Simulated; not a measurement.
# CoO2Ca2, PBEsol with spin-orbit coupling: a self-consistent calculation at fixed positions

Program: an electronic-structure code (development build), plane waves with its own PAW datasets. The cell is a crystal's, with a point defect. It was generated, and needn't be a real material.

## Input

Lengths are in Å, energies in eV and positions fractional. Keys for the starting density, mixing and convergence are left out.

```yaml
crystal:
  lattice:
    - [2.486794, 2.25685, -0.004289]
    - [2.54903, -2.32285, -0.057991]
    - [1.737807, -0.147428, -10.686415]
  atoms:
    - { symbol: Co, position: [0.686511, 0.697548, 0.514411], spin: 3, spin_axis: [0.16049, -0.01362, -0.98694] }
    - { symbol: O, position: [0.237809, 0.168106, 0.515379] }
    - { symbol: O, position: [0.858051, 0.80018, 0.343351] }
    - { symbol: Ca, position: [0.331958, 0.326427, 0.263678] }
    - { symbol: Ca, position: [0.233851, 0.251602, 0.688613] }
kpoints:
  mp_grid: { grid: [5, 5, 2], shift: [0.0, 0.0, 0.0] }
magnetization:
  noncollinear: true
  spin_orbit: true
scf:
  occupations: { method: fermi_dirac, width: 0.0611 }
hamiltonian:
  pseudopotentials: { kind: paw_fr }
  xc: pbesol
basis:
  ecutwfc: 420
```

## Result

- Free energy: -9802.1678 eV per cell, -1960.4336 eV per atom (its zero depends on the PAW datasets)
- Energy extrapolated to zero smearing: -9802.1362 eV per cell
- Valence electrons: 49
- k-points at the start of the run: 50
- Spin: spinor wavefunctions
- Total spin moment of the cell: about (0.1, -1.6, -1.0) μB

Electrons near each atom are the smooth valence density's integral over a sphere (radii in Å: Co 1.39, O 0.95, Ca 1.40). The spheres may overlap, only waves up to 11 Å⁻¹ are summed, and the values aren't ionic charges. The spin moments are the program's own, under a smooth weight round each atom that overlaps its neighbours', so an atom can show some of a neighbour's spin and they needn't add up to the total.

| Atom | Electrons | Spin moment (x, y, z), μB |
|---|---|---|
| Co 1 | 16.43 | 0.07, -1.65, -1.10 |
| O 2 | 5.58 | 0.01, -0.14, -0.10 |
| O 3 | 5.60 | 0.01, -0.16, -0.10 |
| Ca 4 | 8.41 | 0.00, 0.00, 0.00 |
| Ca 5 | 8.93 | 0.00, 0.07, 0.05 |

Long-wave Fourier components of the smooth valence density, as its integral over the cell times exp(-iG·r), in electrons:

| h k l | d, Å | Re | Im |
|---|---|---|---|
| 0 0 1 | 10.662 | -30.0 | -3.49 |
| 0 0 2 | 5.331 | 4.81 | -2.85 |
| 0 0 3 | 3.554 | -4.88 | 7.89 |
| 0 1 0 | 3.402 | -3.34 | 1.33 |
| 0 1 1 | 3.376 | 4.78 | -6.70 |
| 1 0 0 | 3.327 | -4.08 | -0.22 |
| 1 0 1 | 3.269 | 5.86 | -6.04 |
| 0 1 -1 | 3.121 | -1.89 | -8.90 |
| 1 0 -1 | 3.090 | 0.34 | -6.89 |
| 0 1 2 | 3.062 | -5.45 | 16.4 |
| 1 0 2 | 2.957 | -8.19 | 16.8 |
| 0 1 -2 | 2.707 | 5.25 | 12.9 |
| 1 0 -2 | 2.705 | 1.43 | 11.0 |
| 0 0 4 | 2.666 | 16.7 | -5.34 |

This state isn't known to be the ground state.
